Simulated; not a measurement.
# B3C2Y2, r2SCAN: a self-consistent calculation at fixed positions

Program: an electronic-structure code (development build), plane waves with its own PAW datasets. The cell is strained, with displaced atoms. It was generated, and needn't be a real material.

## Input

Lengths are in Å, energies in eV and positions fractional. Keys for the starting density, mixing and convergence are left out.

```yaml
crystal:
  lattice:
    - [3.48885, 0.005169, 0.014354]
    - [1.733976, -7.097784, -0.012323]
    - [-0.015306, -0.010288, -3.71647]
  atoms:
    - { symbol: B, position: [0.022355, 0.000188, 0.015857] }
    - { symbol: C, position: [0.092501, 0.792226, 0.003294] }
    - { symbol: C, position: [0.883116, 0.197743, 0.997254] }
    - { symbol: B, position: [0.20891, 0.56531, 0.988741] }
    - { symbol: B, position: [0.771904, 0.443703, 0.008871] }
    - { symbol: "Y", position: [0.37113, 0.275939, 0.504447] }
    - { symbol: "Y", position: [0.65463, 0.73311, 0.484965] }
kpoints:
  mp_grid: { grid: [5, 3, 5], shift: [0.0, 0.0, 0.0] }
magnetization:
  spin_polarized: false
scf:
  occupations: { method: fermi_dirac }
  lower_state_search: "off"
hamiltonian:
  pseudopotentials: { kind: paw }
  xc: r2scan
basis:
  ecutwfc: 500
```

## Result

- Free energy: -8696.1090 eV per cell, -1242.3013 eV per atom (its zero depends on the PAW datasets)
- Energy extrapolated to zero smearing: -8696.0810 eV per cell
- Valence electrons: 39
- k-points at the start of the run: 38
- Spin: not polarised

Electrons near each atom are the smooth valence density's integral over a sphere (radii in Å: B 1.15, C 1.06, Y 1.40). The spheres may overlap, only waves up to 11 Å⁻¹ are summed, and the values aren't ionic charges.

| Atom | Electrons |
|---|---|
| B 1 | 3.62 |
| C 2 | 4.16 |
| C 3 | 4.13 |
| B 4 | 3.07 |
| B 5 | 2.90 |
| Y 6 | 8.92 |
| Y 7 | 8.94 |

Long-wave Fourier components of the smooth valence density, as its integral over the cell times exp(-iG·r), in electrons:

| h k l | d, Å | Re | Im |
|---|---|---|---|
| 0 1 0 | 7.100 | -2.70 | 0.27 |
| 0 0 1 | 3.716 | -1.72 | -0.60 |
| 0 2 0 | 3.550 | -12.5 | 0.22 |
| 1 0 0 | 3.390 | -0.88 | 0.79 |
| 1 1 0 | 3.386 | -1.48 | 1.19 |
| 0 1 1 | 3.300 | 2.65 | -0.02 |
| 0 1 -1 | 3.285 | 1.18 | 0.24 |
| 1 -1 0 | 2.812 | 6.67 | -0.79 |
| 1 2 0 | 2.804 | 6.40 | -1.46 |
| 0 2 1 | 2.574 | 7.52 | -0.60 |
| 0 2 -1 | 2.560 | 7.43 | -1.00 |
| 1 0 -1 | 2.516 | 9.08 | -0.34 |
| 1 1 -1 | 2.511 | 10.5 | -0.49 |
| 1 1 1 | 2.494 | 9.48 | -0.21 |

This state isn't known to be the ground state.
